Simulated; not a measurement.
# Si2Fe2Ho, r2SCAN: a self-consistent calculation at fixed positions

Program: an electronic-structure code (development build), plane waves with its own PAW datasets. The cell is a known structure type with other elements put in, then strained and with its atoms displaced. It was generated, and needn't be a real material.

## Input

Lengths are in Å, energies in eV and positions fractional. Keys for the starting density, mixing and convergence are left out.

```yaml
crystal:
  lattice:
    - [-0.013691, 3.945497, 0.020603]
    - [3.897815, -0.013691, -0.059336]
    - [2.021342, 1.938374, -5.377364]
  atoms:
    - { symbol: Si, position: [0.380176, 0.37081, 0.267309] }
    - { symbol: Si, position: [0.60819, 0.633735, 0.754834] }
    - { symbol: Fe, position: [0.728841, 0.250026, 0.509606], spin: 4.0 }
    - { symbol: Fe, position: [0.252076, 0.746728, 0.510287], spin: 4.0 }
    - { symbol: Ho, position: [0.008571, 0.008871, 0.987142], spin: 4.0 }
kpoints:
  mp_grid: { grid: [5, 5, 4], shift: [0.0, 0.5, 0.5] }
magnetization:
  spin_polarized: true
scf:
  occupations: { method: fermi_dirac, width: 0.0262 }
hamiltonian:
  pseudopotentials: { kind: paw }
  xc: r2scan
basis:
  ecutwfc: 500
```

## Result

- Free energy: -21584.1844 eV per cell, -4316.8369 eV per atom (its zero depends on the PAW datasets)
- Energy extrapolated to zero smearing: -21584.1821 eV per cell
- Valence electrons: 61
- k-points at the start of the run: 50
- Spin: collinear
- Total spin moment of the cell: about 8.9 μB

Electrons near each atom are the smooth valence density's integral over a sphere (radii in Å: Si 1.40, Fe 1.40, Ho 1.40). The spheres may overlap, only waves up to 11 Å⁻¹ are summed, and the values aren't ionic charges. The spin moments are the program's own, from other spheres that don't overlap.

| Atom | Electrons | Spin moment, μB |
|---|---|---|
| Si 1 | 3.68 | -0.08 |
| Si 2 | 3.72 | -0.07 |
| Fe 3 | 15.89 | 2.46 |
| Fe 4 | 15.88 | 2.46 |
| Ho 5 | 18.73 | 4.02 |

Long-wave Fourier components of the smooth valence density, as its integral over the cell times exp(-iG·r), in electrons:

| h k l | d, Å | Re | Im |
|---|---|---|---|
| 0 0 1 | 5.356 | -11.0 | 3.25 |
| 1 0 0 | 3.715 | 10.7 | -1.03 |
| 0 1 1 | 3.697 | 12.9 | 0.58 |
| 1 0 1 | 3.690 | 14.9 | 0.47 |
| 0 1 0 | 3.627 | 12.5 | -0.81 |
| 1 -1 0 | 2.782 | -7.43 | -0.98 |
| 1 1 1 | 2.763 | -7.50 | -0.62 |
| 0 0 2 | 2.678 | 31.7 | -0.43 |
| 0 1 2 | 2.673 | 13.2 | 1.14 |
| 1 0 -1 | 2.661 | 14.6 | -1.35 |
| 1 0 2 | 2.634 | 11.5 | 1.29 |
| 0 1 -1 | 2.594 | 13.1 | -1.56 |
| 1 -1 -1 | 2.498 | 31.7 | 1.37 |
| 1 1 2 | 2.470 | 31.3 | -0.49 |

This state isn't known to be the ground state. An open f shell has many self-consistent states, and a run often ends in a higher one.
